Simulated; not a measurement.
# Rh2P2Nd, a composed functional: a self-consistent calculation at fixed positions

Program: an electronic-structure code (development build), plane waves with its own PAW datasets. The cell is a known structure type with other elements put in, then strained and with its atoms displaced. It was generated, and needn't be a real material.

## Input

Lengths are in Å, energies in eV and positions fractional. Keys for the starting density, mixing and convergence are left out.

```yaml
crystal:
  lattice:
    - [0.035009, 4.014063, 0.022723]
    - [3.953141, 0.035009, 0.025455]
    - [1.96308, 1.996867, -4.832524]
  atoms:
    - { symbol: Rh, position: [0.759988, 0.247769, 0.504771] }
    - { symbol: Rh, position: [0.27174, 0.742505, 0.479989] }
    - { symbol: P, position: [0.398901, 0.356584, 0.241385] }
    - { symbol: P, position: [0.603871, 0.621007, 0.766171] }
    - { symbol: Nd, position: [0.00612, 0.020513, 0.983425] }
kpoints:
  mp_grid: { grid: [5, 5, 4], shift: [0.5, 0.0, 0.5] }
magnetization:
  spin_polarized: false
scf:
  occupations: { method: gaussian, width: 0.2308 }
  lower_state_search: "off"
hamiltonian:
  pseudopotentials: { kind: paw }
  xc: { exchange: rpw86, correlation: lda }
basis:
  ecutwfc: 420
```

## Result

- Free energy: -22022.8974 eV per cell, -4404.5795 eV per atom (its zero depends on the PAW datasets)
- Energy extrapolated to zero smearing: -22022.7222 eV per cell
- Valence electrons: 58
- k-points at the start of the run: 50
- Spin: not polarised

Electrons near each atom are the smooth valence density's integral over a sphere (radii in Å: Rh 1.40, P 1.39, Nd 1.40). The spheres may overlap, only waves up to 11 Å⁻¹ are summed, and the values aren't ionic charges.

| Atom | Electrons |
|---|---|
| Rh 1 | 16.73 |
| Rh 2 | 16.75 |
| P 3 | 5.35 |
| P 4 | 5.23 |
| Nd 5 | 11.71 |

Long-wave Fourier components of the smooth valence density, as its integral over the cell times exp(-iG·r), in electrons:

| h k l | d, Å | Re | Im |
|---|---|---|---|
| 0 0 1 | 4.856 | -17.4 | -0.30 |
| 1 0 0 | 3.724 | 3.18 | -0.18 |
| 1 0 1 | 3.695 | 3.79 | 0.71 |
| 0 1 0 | 3.677 | 4.28 | -1.33 |
| 0 1 1 | 3.645 | 6.47 | -0.23 |
| 1 1 1 | 2.841 | -11.2 | 0.18 |
| 1 -1 0 | 2.792 | -11.1 | 2.95 |
| 1 0 -1 | 2.534 | 8.44 | -1.03 |
| 0 1 -1 | 2.520 | 5.42 | -1.00 |
| 1 0 2 | 2.506 | 8.73 | 0.74 |
| 0 1 2 | 2.489 | 3.10 | 0.02 |
| 1 1 0 | 2.471 | 22.9 | -2.05 |
| 1 1 2 | 2.434 | 22.3 | 0.66 |
| 0 0 2 | 2.428 | 19.6 | 2.76 |

This state isn't known to be the ground state.
